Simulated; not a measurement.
# Ta6Tl2, a composed functional: a self-consistent calculation at fixed positions

Program: an electronic-structure code (development build), plane waves with its own PAW datasets. The cell is a known structure type with other elements put in, at an estimated volume. It was generated, and needn't be a real material.

## Input

Lengths are in Å, energies in eV and positions fractional. Keys for the starting density, mixing and convergence are left out.

```yaml
crystal:
  lattice:
    - [5.290402, 0.0, 0.0]
    - [0.0, 5.290402, 0.0]
    - [0.0, 0.0, 5.290402]
  atoms:
    - { symbol: Ta, position: [0.25, 0.0, 0.5] }
    - { symbol: Ta, position: [0.5, 0.75, 0.0] }
    - { symbol: Ta, position: [0.75, 0.0, 0.5] }
    - { symbol: Ta, position: [0.5, 0.25, 0.0] }
    - { symbol: Ta, position: [0.0, 0.5, 0.75] }
    - { symbol: Ta, position: [0.0, 0.5, 0.25] }
    - { symbol: Tl, position: [0.0, 0.0, 0.0] }
    - { symbol: Tl, position: [0.5, 0.5, 0.5] }
kpoints:
  mp_grid: { grid: [4, 4, 4], shift: [0.0, 0.0, 0.0] }
magnetization:
  spin_polarized: false
scf:
  occupations: { method: fermi_dirac, width: 0.0332 }
  lower_state_search: "off"
hamiltonian:
  pseudopotentials: { kind: paw }
  xc: { exchange: slater, correlation: pbe }
basis:
  ecutwfc: 420
```

## Result

- Free energy: -79688.1874 eV per cell, -9961.0234 eV per atom (its zero depends on the PAW datasets)
- Energy extrapolated to zero smearing: -79688.1695 eV per cell
- Valence electrons: 104
- k-points at the start of the run: 10
- Spin: not polarised

Electrons near each atom are the smooth valence density's integral over a sphere (radii in Å: Ta 1.40, Tl 1.40). The spheres may overlap, only waves up to 11 Å⁻¹ are summed, and the values aren't ionic charges.

| Atom | Electrons |
|---|---|
| Ta 1 | 11.27 |
| Ta 2 | 11.27 |
| Ta 3 | 11.27 |
| Ta 4 | 11.27 |
| Ta 5 | 11.27 |
| Ta 6 | 11.27 |
| Tl 7 | 11.72 |
| Tl 8 | 11.72 |

Long-wave Fourier components of the smooth valence density, as its integral over the cell times exp(-iG·r), in electrons:

| h k l | d, Å | Re | Im |
|---|---|---|---|
| 0 1 1 | 3.741 | 0.46 | 0.00 |
| 0 1 -1 | 3.741 | 0.46 | 0.00 |
| 1 0 1 | 3.741 | 0.46 | 0.00 |
| 1 0 -1 | 3.741 | 0.46 | 0.00 |
| 1 1 0 | 3.741 | 0.46 | 0.00 |
| 1 -1 0 | 3.741 | 0.46 | 0.00 |
| 0 0 2 | 2.645 | 23.0 | 0.00 |
| 0 2 0 | 2.645 | 23.0 | 0.00 |
| 2 0 0 | 2.645 | 23.0 | 0.00 |
| 0 1 2 | 2.366 | 18.5 | 0.00 |
| 0 1 -2 | 2.366 | 18.5 | 0.00 |
| 0 2 1 | 2.366 | -18.5 | 0.00 |
| 0 2 -1 | 2.366 | -18.5 | 0.00 |
| 1 0 2 | 2.366 | -18.5 | 0.00 |

This state isn't known to be the ground state.
